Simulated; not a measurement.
# Zn8F15, r2SCAN: a self-consistent calculation at fixed positions

Program: an electronic-structure code (development build), plane waves with its own PAW datasets. The cell is a crystal's, with a point defect. It was generated, and needn't be a real material.

## Input

Lengths are in Å, energies in eV and positions fractional. Keys for the starting density, mixing and convergence are left out.

```yaml
crystal:
  lattice:
    - [4.67063788, 4.67063788, 0.0]
    - [-4.67063788, 4.67063788, 0.0]
    - [0.0, 0.0, 6.165242]
  atoms:
    - { symbol: Zn, position: [0.0, 0.0, 0.0], spin: 0.3333 }
    - { symbol: Zn, position: [0.0, 0.0, 0.5], spin: 0.3333 }
    - { symbol: Zn, position: [0.5, 0.5, 0.0] }
    - { symbol: Zn, position: [0.5, 0.5, 0.5] }
    - { symbol: Zn, position: [0.5, 0.0, 0.25] }
    - { symbol: Zn, position: [0.5, 0.0, 0.75] }
    - { symbol: Zn, position: [0.0, 0.5, 0.25] }
    - { symbol: Zn, position: [0.0, 0.5, 0.75], spin: 0.3333 }
    - { symbol: F, position: [0.304, 0.0, 0.0] }
    - { symbol: F, position: [0.304, 0.0, 0.5] }
    - { symbol: F, position: [0.804, 0.5, 0.0] }
    - { symbol: F, position: [0.804, 0.5, 0.5] }
    - { symbol: F, position: [0.696, 0.0, 0.0] }
    - { symbol: F, position: [0.696, 0.0, 0.5] }
    - { symbol: F, position: [0.196, 0.5, 0.0] }
    - { symbol: F, position: [0.196, 0.5, 0.5] }
    - { symbol: F, position: [0.5, 0.696, 0.25] }
    - { symbol: F, position: [0.5, 0.696, 0.75] }
    - { symbol: F, position: [0.0, 0.196, 0.25] }
    - { symbol: F, position: [0.0, 0.196, 0.75] }
    - { symbol: F, position: [0.5, 0.304, 0.25] }
    - { symbol: F, position: [0.5, 0.304, 0.75] }
    - { symbol: F, position: [0.0, 0.804, 0.25] }
kpoints:
  mp_grid: { grid: [3, 3, 3], shift: [0.5, 0.5, 0.5] }
magnetization:
  spin_polarized: true
scf:
  occupations: { method: fermi_dirac }
hamiltonian:
  pseudopotentials: { kind: paw }
  xc: r2scan
basis:
  ecutwfc: 500
```

## Result

- Free energy: -38764.4607 eV per cell, -1685.4113 eV per atom (its zero depends on the PAW datasets)
- Energy extrapolated to zero smearing: -38764.4362 eV per cell
- Valence electrons: 201
- k-points at the start of the run: 8
- Spin: collinear

Electrons near each atom are the smooth valence density's integral over a sphere (radii in Å: Zn 1.40, F 0.96). The spheres may overlap, only waves up to 11 Å⁻¹ are summed, and the values aren't ionic charges. The spin moments are the program's own, from other spheres that don't overlap.

| Atom | Electrons | Spin moment, μB |
|---|---|---|
| Zn 1 | 11.49 | 0.02 |
| Zn 2 | 11.49 | 0.02 |
| Zn 3 | 11.65 | 0.00 |
| Zn 4 | 11.65 | 0.00 |
| Zn 5 | 11.65 | 0.00 |
| Zn 6 | 11.65 | 0.00 |
| Zn 7 | 11.65 | 0.00 |
| Zn 8 | 11.47 | 0.02 |
| F 9 | 6.77 | 0.01 |
| F 10 | 6.77 | 0.01 |
| F 11 | 6.77 | 0.01 |
| F 12 | 6.77 | 0.01 |
| F 13 | 6.77 | 0.01 |
| F 14 | 6.77 | 0.01 |
| F 15 | 6.77 | 0.01 |
| F 16 | 6.77 | 0.01 |
| F 17 | 6.77 | 0.00 |
| F 18 | 6.77 | 0.00 |
| F 19 | 6.77 | 0.00 |
| F 20 | 6.76 | 0.02 |
| F 21 | 6.77 | 0.00 |
| F 22 | 6.77 | 0.00 |
| F 23 | 6.77 | 0.01 |

Long-wave Fourier components of the smooth valence density, as its integral over the cell times exp(-iG·r), in electrons:

| h k l | d, Å | Re | Im |
|---|---|---|---|
| 0 1 0 | 6.605 | -2.21 | -6.28 |
| 1 0 0 | 6.605 | -6.69 | 0.00 |
| 0 0 1 | 6.165 | 0.00 | -6.62 |
| 1 1 0 | 4.671 | -2.09 | -5.96 |
| 1 -1 0 | 4.671 | -2.09 | 5.96 |
| 0 1 1 | 4.507 | 5.93 | -2.07 |
| 0 1 -1 | 4.507 | -5.93 | 2.07 |
| 1 0 1 | 4.507 | 0.00 | -6.29 |
| 1 0 -1 | 4.507 | 0.00 | 6.29 |
| 1 1 1 | 3.723 | 5.61 | -1.96 |
| 1 1 -1 | 3.723 | -5.61 | 1.96 |
| 1 -1 1 | 3.723 | -5.61 | -1.96 |
| 1 -1 -1 | 3.723 | 5.61 | 1.96 |
| 0 2 0 | 3.303 | 84.5 | -3.58 |

This state isn't known to be the ground state.
